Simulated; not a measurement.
# Cu4O4Cl4B4, a composed functional: a self-consistent calculation at fixed positions

Program: an electronic-structure code (development build), plane waves with its own PAW datasets. The cell is a known structure type with other elements put in, at an estimated volume. It was generated, and needn't be a real material.

## Input

Lengths are in Å, energies in eV and positions fractional. Keys for the starting density, mixing and convergence are left out.

```yaml
crystal:
  lattice:
    - [3.694373, 0.0, 4.928083]
    - [0.0, 6.701567, 0.0]
    - [-2.63556, 0.0, 4.928083]
  atoms:
    - { symbol: Cu, position: [0.03201, 0.11772, 0.25376] }
    - { symbol: Cu, position: [0.96799, 0.61772, 0.24624] }
    - { symbol: Cu, position: [0.96799, 0.88228, 0.74624] }
    - { symbol: Cu, position: [0.03201, 0.38228, 0.75376] }
    - { symbol: O, position: [0.8807, 0.1478, 0.6511] }
    - { symbol: O, position: [0.1193, 0.6478, 0.8489] }
    - { symbol: O, position: [0.1193, 0.8522, 0.3489] }
    - { symbol: O, position: [0.8807, 0.3522, 0.1511] }
    - { symbol: Cl, position: [0.3115, 0.0907, 0.8219] }
    - { symbol: Cl, position: [0.6885, 0.5907, 0.6781] }
    - { symbol: Cl, position: [0.6885, 0.9093, 0.1781] }
    - { symbol: Cl, position: [0.3115, 0.4093, 0.3219] }
    - { symbol: B, position: [0.674, 0.128, 0.854] }
    - { symbol: B, position: [0.326, 0.628, 0.646] }
    - { symbol: B, position: [0.326, 0.872, 0.146] }
    - { symbol: B, position: [0.674, 0.372, 0.354] }
kpoints:
  mp_grid: { grid: [3, 3, 4], shift: [0.0, 0.5, 0.0] }
magnetization:
  spin_polarized: false
scf:
  occupations: { method: fermi_dirac, width: 0.101 }
  lower_state_search: "off"
hamiltonian:
  pseudopotentials: { kind: paw }
  xc: { exchange: r2scan, correlation: pbesol }
basis:
  ecutwfc: 500
```

## Result

- Free energy: -33790.1049 eV per cell, -2111.8816 eV per atom (its zero depends on the PAW datasets)
- Energy extrapolated to zero smearing: -33789.9688 eV per cell
- Valence electrons: 140
- k-points at the start of the run: 14
- Spin: not polarised

Electrons near each atom are the smooth valence density's integral over a sphere (radii in Å: Cu 1.40, O 0.95, Cl 1.28, B 1.15). The spheres may overlap, only waves up to 11 Å⁻¹ are summed, and the values aren't ionic charges.

| Atom | Electrons |
|---|---|
| Cu 1 | 18.81 |
| Cu 2 | 18.81 |
| Cu 3 | 18.81 |
| Cu 4 | 18.81 |
| O 5 | 5.99 |
| O 6 | 5.99 |
| O 7 | 5.99 |
| O 8 | 5.99 |
| Cl 9 | 6.27 |
| Cl 10 | 6.27 |
| Cl 11 | 6.27 |
| Cl 12 | 6.27 |
| B 13 | 3.57 |
| B 14 | 3.57 |
| B 15 | 3.57 |
| B 16 | 3.57 |

Long-wave Fourier components of the smooth valence density, as its integral over the cell times exp(-iG·r), in electrons:

| h k l | d, Å | Re | Im |
|---|---|---|---|
| 1 0 0 | 5.582 | 71.2 | 0.00 |
| 1 1 0 | 4.289 | -2.66 | 0.00 |
| 1 -1 0 | 4.289 | 2.66 | 0.00 |
| 0 1 1 | 4.041 | 1.85 | 0.00 |
| 0 1 -1 | 4.041 | 1.85 | 0.00 |
| 1 1 1 | 3.970 | -16.6 | 0.00 |
| 1 -1 1 | 3.970 | -16.6 | 0.00 |
| 0 2 0 | 3.351 | 6.45 | 0.00 |
| 1 2 0 | 2.873 | -0.20 | 0.00 |
| 1 -2 0 | 2.873 | -0.20 | 0.00 |
| 1 1 -1 | 2.849 | -0.94 | 0.00 |
| 1 -1 -1 | 2.849 | -0.94 | 0.00 |
| 0 2 1 | 2.795 | -29.6 | 0.00 |
| 0 2 -1 | 2.795 | 29.6 | 0.00 |

This state isn't known to be the ground state.
